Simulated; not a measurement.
# Cl6Al2, PBE: a self-consistent calculation at fixed positions

Program: an electronic-structure code (development build), plane waves with its own PAW datasets. The cell matches entry 1535669 of the Crystallography Open Database, at 0.988 times its volume per atom.

## Input

Lengths are in Å, energies in eV and positions fractional. Keys for the starting density, mixing and convergence are left out.

```yaml
crystal:
  lattice:
    - [2.94493, 5.096114, 0.0]
    - [2.94493, -5.096114, 0.0]
    - [1.917471, 0.0, -5.814918]
  atoms:
    - { symbol: Cl, position: [0.42689, 0.06951, 0.2248] }
    - { symbol: Cl, position: [0.93049, 0.57311, 0.7752] }
    - { symbol: Cl, position: [0.57311, 0.93049, 0.7752] }
    - { symbol: Cl, position: [0.06951, 0.42689, 0.2248] }
    - { symbol: Cl, position: [0.2147, 0.2147, 0.7737] }
    - { symbol: Cl, position: [0.7853, 0.7853, 0.2263] }
    - { symbol: Al, position: [0.1662, 0.8338, 0.0] }
    - { symbol: Al, position: [0.8338, 0.1662, 0.0] }
kpoints:
  mp_grid: { grid: [4, 4, 3], shift: [0.5, 0.5, 0.0] }
magnetization:
  spin_polarized: false
scf:
  occupations: { method: fermi_dirac, width: 0.0569 }
  lower_state_search: "off"
hamiltonian:
  pseudopotentials: { kind: paw }
  xc: pbe
basis:
  ecutwfc: 420
```

## Result

- Free energy: -7563.9316 eV per cell, -945.4914 eV per atom (its zero depends on the PAW datasets)
- Energy extrapolated to zero smearing: -7563.9316 eV per cell
- Valence electrons: 48
- k-points at the start of the run: 16
- Spin: not polarised

Electrons near each atom are the smooth valence density's integral over a sphere (radii in Å: Cl 1.28, Al 1.40). The spheres may overlap, only waves up to 11 Å⁻¹ are summed, and the values aren't ionic charges.

| Atom | Electrons |
|---|---|
| Cl 1 | 6.31 |
| Cl 2 | 6.31 |
| Cl 3 | 6.31 |
| Cl 4 | 6.31 |
| Cl 5 | 6.31 |
| Cl 6 | 6.31 |
| Al 7 | 2.55 |
| Al 8 | 2.55 |

Long-wave Fourier components of the smooth valence density, as its integral over the cell times exp(-iG·r), in electrons:

| h k l | d, Å | Re | Im |
|---|---|---|---|
| 0 0 1 | 5.815 | 9.01 | 0.00 |
| 1 -1 0 | 5.096 | -4.23 | 0.00 |
| 0 1 0 | 4.904 | 3.91 | 0.00 |
| 1 0 0 | 4.904 | 3.91 | 0.00 |
| 0 1 1 | 4.389 | 2.64 | 0.00 |
| 1 0 1 | 4.389 | 2.64 | 0.00 |
| 1 -1 1 | 3.833 | -1.33 | 0.00 |
| 1 -1 -1 | 3.833 | -1.33 | 0.00 |
| 0 0 2 | 2.908 | -18.2 | 0.00 |
| 1 -2 0 | 2.904 | 0.66 | 0.00 |
| 2 -1 0 | 2.904 | 0.66 | 0.00 |
| 1 1 1 | 2.900 | 0.18 | 0.00 |
| 0 1 2 | 2.870 | -1.02 | 0.00 |
| 1 0 2 | 2.870 | -1.02 | 0.00 |

This state isn't known to be the ground state.
